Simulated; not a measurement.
# Ni2SmP2, PBE: a self-consistent calculation at fixed positions

Program: an electronic-structure code (development build), plane waves with its own PAW datasets. The cell is strained, with displaced atoms. It was generated, and needn't be a real material.

## Input

Lengths are in Å, energies in eV and positions fractional. Keys for the starting density, mixing and convergence are left out.

```yaml
crystal:
  lattice:
    - [-0.020726, 3.82566, 0.019902]
    - [3.860547, -0.020726, -0.013836]
    - [1.936509, 1.878591, -4.750567]
  atoms:
    - { symbol: Ni, position: [0.749405, 0.242352, 0.498248] }
    - { symbol: Ni, position: [0.228952, 0.739145, 0.503212] }
    - { symbol: Sm, position: [0.989102, 0.995167, 0.007456] }
    - { symbol: P, position: [0.370172, 0.387117, 0.254371] }
    - { symbol: P, position: [0.622885, 0.621577, 0.755335] }
kpoints:
  mp_grid: { grid: [5, 5, 4], shift: [0.5, 0.0, 0.0] }
magnetization:
  spin_polarized: false
scf:
  occupations: { method: fermi_dirac }
  lower_state_search: "off"
hamiltonian:
  pseudopotentials: { kind: paw }
  xc: pbe
basis:
  ecutwfc: 420
```

## Result

- Free energy: -21436.0147 eV per cell, -4287.2029 eV per atom (its zero depends on the PAW datasets)
- Energy extrapolated to zero smearing: -21435.6441 eV per cell
- Valence electrons: 62
- k-points at the start of the run: 51
- Spin: not polarised

Electrons near each atom are the smooth valence density's integral over a sphere (radii in Å: Ni 1.38, Sm 1.40, P 1.39). The spheres may overlap, only waves up to 11 Å⁻¹ are summed, and the values aren't ionic charges.

| Atom | Electrons |
|---|---|
| Ni 1 | 18.24 |
| Ni 2 | 18.25 |
| Sm 3 | 13.88 |
| P 4 | 5.09 |
| P 5 | 5.03 |

Long-wave Fourier components of the smooth valence density, as the integral over the cell of the density times exp(-iG·r), in electrons:

| h k l | d, Å | Re | Im |
|---|---|---|---|
| 0 0 1 | 4.753 | -19.7 | -0.43 |
| 0 1 1 | 3.585 | 6.71 | 0.02 |
| 0 1 0 | 3.568 | 6.21 | 0.39 |
| 1 0 0 | 3.561 | 8.58 | 0.75 |
| 1 0 1 | 3.536 | 5.19 | 0.16 |
| 1 -1 0 | 2.732 | -15.4 | 0.19 |
| 1 1 1 | 2.703 | -15.2 | -2.86 |
| 0 1 2 | 2.458 | 8.91 | -0.55 |
| 1 0 -1 | 2.453 | 6.32 | 0.73 |
| 0 1 -1 | 2.441 | 8.77 | 0.57 |
| 1 0 2 | 2.428 | 8.93 | -0.18 |
| 1 -1 -1 | 2.381 | 30.3 | 0.89 |
| 0 0 2 | 2.377 | 28.5 | -0.71 |
| 1 -1 1 | 2.356 | 30.3 | 0.07 |

This state isn't known to be the ground state. Spin polarisation was switched off, and a magnetic state may lie much lower.
